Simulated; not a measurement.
# TiNaF2, PBE +U: a self-consistent calculation at fixed positions

Program: an electronic-structure code (development build), plane waves with its own PAW datasets. The cell is a known structure type with other elements put in, then strained and with its atoms displaced. It was generated, and needn't be a real material.

## Input

Lengths are in Å, energies in eV and positions fractional. Keys for the starting density, mixing and convergence are left out.

```yaml
crystal:
  lattice:
    - [1.552988, 2.637066, -0.001069]
    - [-1.558423, 2.640204, 0.006946]
    - [-1.572461, 0.887821, 6.19572]
  atoms:
    - { symbol: Ti, position: [0.001799, 0.997599, 0.003032] }
    - { symbol: Na, position: [0.478279, 0.987283, 0.516472] }
    - { symbol: F, position: [0.23116, 0.457423, 0.812152] }
    - { symbol: F, position: [0.729578, 0.572444, 0.183785] }
kpoints:
  mp_grid: { grid: [7, 7, 3], shift: [0.5, 0.0, 0.5] }
magnetization:
  spin_polarized: true
scf:
  occupations: { method: fermi_dirac, width: 0.0173 }
hamiltonian:
  pseudopotentials: { kind: paw }
  xc: pbe
  hubbard:
    projectors: all-electron-ortho-atomic
    sites: [{ species: Ti, l: d, u_eff: 5.81 }]
basis:
  ecutwfc: 420
```

## Result

- Free energy: -5601.7169 eV per cell, -1400.4292 eV per atom (its zero depends on the PAW datasets)
- Energy extrapolated to zero smearing: -5601.7167 eV per cell
- Valence electrons: 35
- k-points at the start of the run: 74
- Spin: collinear
- Total spin moment of the cell: about 2.0 μB

Electrons near each atom are the smooth valence density's integral over a sphere (radii in Å: Ti 1.40, Na 1.40, F 0.96). The spheres may overlap, only waves up to 11 Å⁻¹ are summed, and the values aren't ionic charges. The spin moments are the program's own, from other spheres that don't overlap.

| Atom | Electrons | Spin moment, μB |
|---|---|---|
| Ti 1 | 11.21 | 1.33 |
| Na 2 | 8.41 | 0.00 |
| F 3 | 6.78 | 0.03 |
| F 4 | 6.79 | 0.03 |

Eigenvalues of the Hubbard occupation matrices (spin up; spin down):

- Ti 1 3d: 0.05 0.10 0.12 0.99 0.99; 0.03 0.03 0.04 0.08 0.11

Long-wave Fourier components of the smooth valence density, as its integral over the cell times exp(-iG·r), in electrons:

| h k l | d, Å | Re | Im |
|---|---|---|---|
| 0 0 1 | 6.191 | 7.34 | 0.70 |
| 0 0 2 | 3.095 | 6.58 | -1.87 |
| 0 1 1 | 2.657 | -0.12 | 0.17 |
| 1 0 0 | 2.649 | 0.31 | -0.93 |
| 1 1 0 | 2.612 | -3.07 | -1.42 |
| 1 0 -1 | 2.575 | 3.32 | 0.50 |
| 0 1 0 | 2.573 | 3.32 | 1.47 |
| 1 1 1 | 2.540 | 2.64 | 0.17 |
| 0 1 2 | 2.328 | 20.0 | -1.44 |
| 1 0 1 | 2.316 | 20.0 | 1.17 |
| 1 1 -1 | 2.292 | 17.9 | 2.07 |
| 1 0 -2 | 2.176 | -6.01 | -2.37 |
| 0 1 -1 | 2.169 | -6.00 | -0.19 |
| 1 1 2 | 2.153 | -3.83 | -0.45 |

This state isn't known to be the ground state.
